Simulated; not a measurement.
# NOCH5, PBE: a self-consistent calculation at fixed positions

Program: an electronic-structure code (development build), plane waves with its own PAW datasets. The system is an isolated atom, molecule or cluster in a periodic box.

## Input

Lengths are in Å, energies in eV and positions fractional. Keys for the starting density, mixing and convergence are left out.

```yaml
crystal:
  lattice:
    - [10.46468, 0.0, 0.0]
    - [0.0, 10.887407, 0.0]
    - [0.0, 0.0, 10.113465]
  atoms:
    - { symbol: "N", position: [0.561363899, 0.440910173, 0.427625282] }
    - { symbol: O, position: [0.449301543, 0.455418761, 0.5082875] }
    - { symbol: C, position: [0.450118327, 0.576901032, 0.550679235] }
    - { symbol: H, position: [0.627827055, 0.431014656, 0.493184428] }
    - { symbol: H, position: [0.540610466, 0.357722517, 0.385097535] }
    - { symbol: H, position: [0.543892723, 0.592056355, 0.60035409] }
    - { symbol: H, position: [0.372172945, 0.590918634, 0.614902465] }
    - { symbol: H, position: [0.446696586, 0.642277483, 0.47583195] }
kpoints:
  mp_grid: { grid: [1, 1, 1], shift: [0.0, 0.0, 0.0] }
magnetization:
  spin_polarized: false
scf:
  occupations: { method: fixed }
  lower_state_search: "off"
hamiltonian:
  pseudopotentials: { kind: paw }
  xc: pbe
basis:
  ecutwfc: 420
```

## Result

- Free energy: -1280.1022 eV per cell, -160.0128 eV per atom (its zero depends on the PAW datasets)
- Valence electrons: 20
- k-points at the start of the run: 1
- Spin: not polarised

Electrons near each atom are the smooth valence density's integral over a sphere (radii in Å: N 1.02, O 0.95, C 1.06, H 0.66). The spheres may overlap, only waves up to 11 Å⁻¹ are summed, and the values aren't ionic charges.

| Atom | Electrons |
|---|---|
| N 1 | 5.48 |
| O 2 | 5.94 |
| C 3 | 4.92 |
| H 4 | 1.08 |
| H 5 | 0.95 |
| H 6 | 0.86 |
| H 7 | 0.93 |
| H 8 | 0.95 |

Long-wave Fourier components of the smooth valence density, as its integral over the cell times exp(-iG·r), in electrons:

| h k l | d, Å | Re | Im |
|---|---|---|---|
| 0 1 0 | 10.887 | -17.3 | -0.93 |
| 1 0 0 | 10.465 | -17.8 | -1.08 |
| 0 0 1 | 10.114 | -17.9 | -0.30 |
| 1 1 0 | 7.545 | 16.8 | 1.78 |
| 1 -1 0 | 7.545 | 13.9 | 0.05 |
| 0 1 1 | 7.410 | 13.4 | 1.16 |
| 0 1 -1 | 7.410 | 17.6 | 0.65 |
| 1 0 1 | 7.272 | 17.6 | 1.46 |
| 1 0 -1 | 7.272 | 14.2 | 0.79 |
| 1 1 1 | 6.047 | -14.7 | -2.21 |
| 1 1 -1 | 6.047 | -15.4 | -1.36 |
| 1 -1 1 | 6.047 | -15.9 | -0.27 |
| 1 -1 -1 | 6.047 | -9.30 | -0.01 |
| 0 2 0 | 5.444 | 10.8 | 2.13 |

This state isn't known to be the ground state.
